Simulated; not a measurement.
# B4Cr3, PBE +U with spin-orbit coupling: a self-consistent calculation at fixed positions

Program: an electronic-structure code (development build), plane waves with its own PAW datasets. The cell is a known structure type with other elements put in, at an estimated volume. It was generated, and needn't be a real material.

## Input

Lengths are in Å, energies in eV and positions fractional. Keys for the starting density, mixing and convergence are left out.

```yaml
crystal:
  lattice:
    - [0.0, 0.0, 2.977148]
    - [3.021018, 0.0, 0.0]
    - [1.510509, 6.570464, -1.488574]
  atoms:
    - { symbol: B, position: [0.942, 0.558, 0.884] }
    - { symbol: B, position: [0.058, 0.442, 0.116] }
    - { symbol: Cr, position: [0.5, 0.0, 0.0], spin: 3, spin_axis: [0.23254, 0.80204, -0.55014] }
    - { symbol: Cr, position: [0.185, 0.815, 0.37], spin: 3, spin_axis: [0.23254, 0.80204, -0.55014] }
    - { symbol: Cr, position: [0.815, 0.185, 0.63], spin: 3, spin_axis: [0.23254, 0.80204, -0.55014] }
    - { symbol: B, position: [0.372, 0.628, 0.744] }
    - { symbol: B, position: [0.628, 0.372, 0.256] }
kpoints:
  mp_grid: { grid: [6, 6, 3], shift: [0.5, 0.0, 0.0] }
magnetization:
  noncollinear: true
  spin_orbit: true
scf:
  occupations: { method: fermi_dirac }
hamiltonian:
  pseudopotentials: { kind: paw_fr }
  xc: pbe
  hubbard:
    projectors: all-electron-ortho-atomic
    sites: [{ species: Cr, l: d, u_eff: 5.93 }]
basis:
  ecutwfc: 420
```

## Result

- Free energy: -10745.3255 eV per cell, -1535.0465 eV per atom (its zero depends on the PAW datasets)
- Energy extrapolated to zero smearing: -10745.3021 eV per cell
- Valence electrons: 54
- k-points at the start of the run: 108 (the crystal's symmetry wasn't imposed)
- Spin: spinor wavefunctions
- Total spin moment of the cell: about (-0.2, 2.5, -0.9) μB

Electrons near each atom are the smooth valence density's integral over a sphere (radii in Å: B 1.15, Cr 1.40). The spheres may overlap, only waves up to 11 Å⁻¹ are summed, and the values aren't ionic charges. The spin moments are the program's own, under a smooth weight round each atom that overlaps its neighbours', so an atom can show some of a neighbour's spin and they needn't add up to the total.

| Atom | Electrons | Spin moment (x, y, z), μB |
|---|---|---|
| B 1 | 3.80 | -0.01, 0.08, -0.03 |
| B 2 | 3.81 | 0.00, 0.00, 0.00 |
| Cr 3 | 14.19 | -0.18, 2.57, -0.88 |
| Cr 4 | 13.82 | 0.23, -3.10, 1.07 |
| Cr 5 | 13.84 | -0.23, 3.07, -1.06 |
| B 6 | 3.36 | 0.00, 0.02, -0.01 |
| B 7 | 3.36 | 0.00, -0.06, 0.02 |

Eigenvalues of the Hubbard occupation matrices (spin and orbital together):

- Cr 3 3d: 0.08 0.13 0.17 0.22 0.26 0.60 0.64 0.91 0.91 0.98
- Cr 4 3d: 0.05 0.06 0.09 0.12 0.17 0.79 0.81 0.91 0.94 0.96
- Cr 5 3d: 0.04 0.08 0.09 0.11 0.17 0.79 0.85 0.89 0.94 0.96

Long-wave Fourier components of the smooth valence density, as its integral over the cell times exp(-iG·r), in electrons:

| h k l | d, Å | Re | Im |
|---|---|---|---|
| 0 0 1 | 6.571 | -1.06 | 0.01 |
| 0 0 2 | 3.285 | 5.84 | -0.02 |
| 0 1 0 | 2.944 | 12.1 | -0.04 |
| 0 1 1 | 2.944 | 12.1 | 0.04 |
| 1 0 0 | 2.904 | -1.17 | -0.01 |
| 1 0 -1 | 2.904 | -1.17 | 0.01 |
| 0 1 2 | 2.487 | -6.75 | 0.02 |
| 0 1 -1 | 2.487 | -6.75 | -0.02 |
| 1 0 1 | 2.462 | -21.0 | 0.00 |
| 1 0 -2 | 2.462 | -21.0 | 0.00 |
| 0 0 3 | 2.190 | 17.9 | -0.01 |
| 1 1 0 | 2.120 | 6.99 | 0.00 |
| 1 -1 -1 | 2.120 | 6.99 | 0.00 |
| 1 1 1 | 2.018 | -16.9 | 0.01 |

This state isn't known to be the ground state.
